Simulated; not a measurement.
# Br4Cr4P4, a composed functional: a self-consistent calculation at fixed positions

Program: an electronic-structure code (development build), plane waves with its own PAW datasets. The cell is a known structure type with other elements put in, then strained and with its atoms displaced. It was generated, and needn't be a real material.

## Input

Lengths are in Å, energies in eV and positions fractional. Keys for the starting density, mixing and convergence are left out.

```yaml
crystal:
  lattice:
    - [6.815477, -0.08276, 0.000474]
    - [-0.050638, 4.145086, -0.016346]
    - [0.000542, -0.030493, 7.706035]
  atoms:
    - { symbol: Br, position: [0.151279, 0.243561, 0.584405] }
    - { symbol: Br, position: [0.352831, 0.767005, 0.09325] }
    - { symbol: Br, position: [0.637173, 0.245109, 0.936316] }
    - { symbol: Br, position: [0.817244, 0.750938, 0.418767] }
    - { symbol: Cr, position: [0.050441, 0.256087, 0.150649] }
    - { symbol: Cr, position: [0.451853, 0.748866, 0.6634] }
    - { symbol: Cr, position: [0.516987, 0.195987, 0.368825] }
    - { symbol: Cr, position: [0.971432, 0.795951, 0.832269] }
    - { symbol: P, position: [0.777245, 0.287415, 0.615909] }
    - { symbol: P, position: [0.703169, 0.706851, 0.145271] }
    - { symbol: P, position: [0.264968, 0.25363, 0.908922] }
    - { symbol: P, position: [0.260169, 0.731525, 0.355459] }
kpoints:
  mp_grid: { grid: [3, 4, 3], shift: [0.0, 0.0, 0.5] }
magnetization:
  spin_polarized: false
scf:
  occupations: { method: fermi_dirac }
  lower_state_search: "off"
hamiltonian:
  pseudopotentials: { kind: paw }
  xc: { exchange: rpbe, correlation: lda }
basis:
  ecutwfc: 420
```

## Result

- Free energy: -28022.8790 eV per cell, -2335.2399 eV per atom (its zero depends on the PAW datasets)
- Energy extrapolated to zero smearing: -28022.4154 eV per cell
- Valence electrons: 104
- k-points at the start of the run: 19
- Spin: not polarised

Electrons near each atom are the smooth valence density's integral over a sphere (radii in Å: Br 1.40, Cr 1.40, P 1.39). The spheres may overlap, only waves up to 11 Å⁻¹ are summed, and the values aren't ionic charges.

| Atom | Electrons |
|---|---|
| Br 1 | 6.20 |
| Br 2 | 6.53 |
| Br 3 | 6.25 |
| Br 4 | 6.34 |
| Cr 5 | 12.97 |
| Cr 6 | 12.83 |
| Cr 7 | 13.03 |
| Cr 8 | 12.80 |
| P 9 | 4.47 |
| P 10 | 4.63 |
| P 11 | 4.59 |
| P 12 | 4.78 |

Long-wave Fourier components of the smooth valence density, as its integral over the cell times exp(-iG·r), in electrons:

| h k l | d, Å | Re | Im |
|---|---|---|---|
| 0 0 1 | 7.706 | -1.05 | -0.11 |
| 1 0 0 | 6.814 | -2.85 | -4.03 |
| 1 0 -1 | 5.104 | 16.2 | -3.80 |
| 1 0 1 | 5.104 | 14.6 | 0.36 |
| 0 1 0 | 4.144 | 5.30 | -0.04 |
| 0 0 2 | 3.853 | -5.96 | -0.83 |
| 0 1 -1 | 3.662 | 18.5 | -1.25 |
| 0 1 1 | 3.638 | -19.9 | -0.17 |
| 1 -1 0 | 3.580 | 0.53 | 1.48 |
| 1 1 0 | 3.503 | -2.34 | -1.70 |
| 2 0 0 | 3.407 | 22.4 | 0.43 |
| 1 0 -2 | 3.354 | 5.80 | 4.09 |
| 1 0 2 | 3.354 | -12.4 | -0.68 |
| 1 -1 1 | 3.255 | 5.91 | 3.79 |

This state isn't known to be the ground state.
